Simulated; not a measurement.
# ZnGe, r2SCAN: a self-consistent calculation at fixed positions

Program: an electronic-structure code (development build), plane waves with its own PAW datasets. The cell is a known structure type with other elements put in, at an estimated volume. It was generated, and needn't be a real material.

## Input

Lengths are in Å, energies in eV and positions fractional. Keys for the starting density, mixing and convergence are left out.

```yaml
crystal:
  lattice:
    - [1.550738, 2.68595, 0.0]
    - [-1.550738, 2.68595, 0.0]
    - [0.0, -1.790634, 3.777971]
  atoms:
    - { symbol: Zn, position: [0.0, 0.0, 0.0] }
    - { symbol: Ge, position: [0.5, 0.5, 0.5] }
kpoints:
  mp_grid: { grid: [7, 7, 5], shift: [0.0, 0.0, 0.5] }
magnetization:
  spin_polarized: false
scf:
  occupations: { method: fermi_dirac, width: 0.0256 }
  lower_state_search: "off"
hamiltonian:
  pseudopotentials: { kind: paw }
  xc: r2scan
basis:
  ecutwfc: 500
```

## Result

- Free energy: -7627.8901 eV per cell, -3813.9450 eV per atom (its zero depends on the PAW datasets)
- Energy extrapolated to zero smearing: -7627.8895 eV per cell
- Valence electrons: 26
- k-points at the start of the run: 72
- Spin: not polarised

Electrons near each atom are the smooth valence density's integral over a sphere (radii in Å: Zn 1.40, Ge 1.40). The spheres may overlap, only waves up to 11 Å⁻¹ are summed, and the values aren't ionic charges.

| Atom | Electrons |
|---|---|
| Zn 1 | 11.47 |
| Ge 2 | 13.07 |

Long-wave Fourier components of the smooth valence density, as its integral over the cell times exp(-iG·r), in electrons:

| h k l | d, Å | Re | Im |
|---|---|---|---|
| 0 0 1 | 3.778 | -1.44 | 0.00 |
| 1 1 -1 | 2.614 | -1.11 | 0.00 |
| 0 1 0 | 2.614 | -1.11 | 0.00 |
| 1 0 0 | 2.614 | -1.11 | 0.00 |
| 1 1 0 | 2.427 | 15.8 | 0.00 |
| 0 1 -1 | 2.427 | 15.8 | 0.00 |
| 1 0 -1 | 2.427 | 15.8 | 0.00 |
| 0 1 1 | 1.949 | 13.3 | 0.00 |
| 1 1 -2 | 1.949 | 13.3 | 0.00 |
| 1 0 1 | 1.949 | 13.3 | 0.00 |
| 0 0 2 | 1.889 | 12.9 | 0.00 |
| 0 1 -2 | 1.732 | -0.80 | 0.00 |
| 1 1 1 | 1.732 | -0.80 | 0.00 |
| 1 0 -2 | 1.732 | -0.80 | 0.00 |

This state isn't known to be the ground state.
